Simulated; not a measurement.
# Cu2Ag2S2, a composed functional: a self-consistent calculation at fixed positions

Program: an electronic-structure code (development build), plane waves with its own PAW datasets. The cell matches entry 9011275 of the Crystallography Open Database, at 1.038 times its volume per atom.

## Input

Lengths are in Å, energies in eV and positions fractional. Keys for the starting density, mixing and convergence are left out.

```yaml
crystal:
  lattice:
    - [2.05510342, 3.3502388, 0.0]
    - [2.05510342, -3.3502388, 0.0]
    - [0.0, 0.0, -8.0675087]
  atoms:
    - { symbol: Cu, position: [0.4328, 0.5672, 0.7514], spin: 1.0 }
    - { symbol: Cu, position: [0.5672, 0.4328, 0.2514], spin: 1.0 }
    - { symbol: Ag, position: [0.995, 0.005, 0.5] }
    - { symbol: Ag, position: [0.005, 0.995, 0.0] }
    - { symbol: S, position: [0.7859, 0.2141, 0.7516] }
    - { symbol: S, position: [0.2141, 0.7859, 0.2516] }
kpoints:
  mp_grid: { grid: [3, 3, 1], shift: [0, 0, 0] }
magnetization:
  spin_polarized: true
scf:
  occupations: { method: fermi_dirac }
hamiltonian:
  pseudopotentials: { kind: paw }
  xc:
    exchange: pbe
    correlation: pbe
    exx: [{ coeff: 0.327, omega: 0.696 }, { coeff: 0.061 }]
basis:
  ecutwfc: 420
```

## Result

The hybrid ran on the mesh above. Its free energy and density were then corrected to a 5×5×3 mesh, by adding the change that a PBE run showed between the two meshes.

- Free energy: -30243.3662 eV per cell, -5040.5610 eV per atom (its zero depends on the PAW datasets)
- Valence electrons: 88
- k-points at the start of the run: 4
- Spin: collinear, with every site's spin moment under 0.01 μB

Electrons near each atom are the smooth valence density's integral over a sphere (radii in Å: Cu 1.40, Ag 1.40, S 1.32). The spheres may overlap, only waves up to 11 Å⁻¹ are summed, and the values aren't ionic charges.

| Atom | Electrons |
|---|---|
| Cu 1 | 18.64 |
| Cu 2 | 18.64 |
| Ag 3 | 18.04 |
| Ag 4 | 18.04 |
| S 5 | 5.49 |
| S 6 | 5.49 |

Long-wave Fourier components of the smooth valence density, as the integral over the cell of the density times exp(-iG·r), in electrons:

| h k l | d, Å | Re | Im |
|---|---|---|---|
| 0 0 2 | 4.034 | -10.2 | 0.72 |
| 0 1 0 | 3.504 | 1.03 | 0.00 |
| 1 0 0 | 3.504 | 1.03 | 0.00 |
| 1 -1 0 | 3.350 | 41.9 | 0.00 |
| 0 1 1 | 3.214 | -6.66 | 0.88 |
| 0 1 -1 | 3.214 | 6.66 | 0.88 |
| 1 0 1 | 3.214 | 6.66 | -0.88 |
| 1 0 -1 | 3.214 | -6.66 | -0.88 |
| 1 -1 1 | 3.094 | -24.6 | -1.40 |
| 1 -1 -1 | 3.094 | 24.6 | -1.40 |
| 0 1 2 | 2.645 | 47.1 | -0.43 |
| 0 1 -2 | 2.645 | 47.1 | 0.43 |
| 1 0 2 | 2.645 | 47.1 | -0.43 |
| 1 0 -2 | 2.645 | 47.1 | 0.43 |

This state isn't known to be the ground state.
